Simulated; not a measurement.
# In10Co2Ho2, PBE: a self-consistent calculation at fixed positions

Program: an electronic-structure code (development build), plane waves with its own PAW datasets. The cell is a slab in vacuum. It was generated, and needn't be a real material.

## Input

Lengths are in Å, energies in eV and positions fractional. Keys for the starting density, mixing and convergence are left out.

```yaml
crystal:
  lattice:
    - [4.562819, 0.0, 0.0]
    - [0.003826, 7.426584, 0.0]
    - [0.0, 0.0, 24.05418372]
  atoms:
    - { symbol: In, position: [0.488048, 0.317461, 0.45037486] }
    - { symbol: In, position: [0.513005, 0.31384, 0.64592239] }
    - { symbol: In, position: [0.035448, 0.305151, 0.35336888] }
    - { symbol: In, position: [0.974452, 0.33441, 0.54483238] }
    - { symbol: In, position: [0.52867, 0.697712, 0.45348633] }
    - { symbol: In, position: [0.519965, 0.736019, 0.64216019] }
    - { symbol: In, position: [0.995872, 0.674556, 0.35516122] }
    - { symbol: In, position: [0.042539, 0.675233, 0.54395744] }
    - { symbol: Co, position: [0.027416, 0.506029, 0.4490925] }
    - { symbol: Co, position: [0.050832, 0.533665, 0.64663112] }
    - { symbol: In, position: [0.582378, 0.007277, 0.35701296] }
    - { symbol: In, position: [0.476286, 0.050753, 0.54208871] }
    - { symbol: Ho, position: [0.016326, 0.998187, 0.45024966] }
    - { symbol: Ho, position: [0.045253, 0.032722, 0.6367259] }
kpoints:
  mp_grid: { grid: [4, 3, 1], shift: [0.5, 0.0, 0.0] }
magnetization:
  spin_polarized: false
scf:
  occupations: { method: fermi_dirac, width: 0.0404 }
  lower_state_search: "off"
hamiltonian:
  pseudopotentials: { kind: paw }
  xc: pbe
efield:
  axis: 3
  dipole_correction: true
  amplitude: -0.263
basis:
  ecutwfc: 420
```

## Result

- Free energy: -88862.6307 eV per cell, -6347.3308 eV per atom (its zero depends on the PAW datasets)
- Energy extrapolated to zero smearing: -88862.3965 eV per cell
- Valence electrons: 206
- k-points at the start of the run: 6
- Spin: not polarised

Electrons near each atom are the smooth valence density's integral over a sphere (radii in Å: In 1.40, Co 1.39, Ho 1.40). The spheres may overlap, only waves up to 11 Å⁻¹ are summed, and the values aren't ionic charges.

| Atom | Electrons |
|---|---|
| In 1 | 11.59 |
| In 2 | 11.49 |
| In 3 | 11.46 |
| In 4 | 11.61 |
| In 5 | 11.56 |
| In 6 | 11.48 |
| In 7 | 11.47 |
| In 8 | 11.61 |
| Co 9 | 16.77 |
| Co 10 | 16.35 |
| In 11 | 11.41 |
| In 12 | 11.54 |
| Ho 13 | 19.02 |
| Ho 14 | 18.97 |

Long-wave Fourier components of the smooth valence density, as its integral over the cell times exp(-iG·r), in electrons:

| h k l | d, Å | Re | Im |
|---|---|---|---|
| 0 0 1 | 24.054 | -161 | 10.2 |
| 0 0 2 | 12.027 | 59.7 | -7.65 |
| 0 0 3 | 8.018 | 25.9 | -9.62 |
| 0 1 0 | 7.427 | -5.87 | -2.86 |
| 0 1 1 | 7.096 | 4.20 | -0.74 |
| 0 1 -1 | 7.096 | 4.48 | 5.32 |
| 0 1 2 | 6.319 | -2.22 | 0.38 |
| 0 1 -2 | 6.319 | -0.83 | -2.52 |
| 0 0 4 | 6.013 | -46.6 | 31.5 |
| 0 1 3 | 5.449 | 3.16 | 4.79 |
| 0 1 -3 | 5.449 | -1.90 | -4.46 |
| 0 0 5 | 4.811 | 10.6 | -43.2 |
| 0 1 4 | 4.673 | -6.90 | -10.3 |
| 0 1 -4 | 4.673 | 1.85 | 10.3 |

This state isn't known to be the ground state.
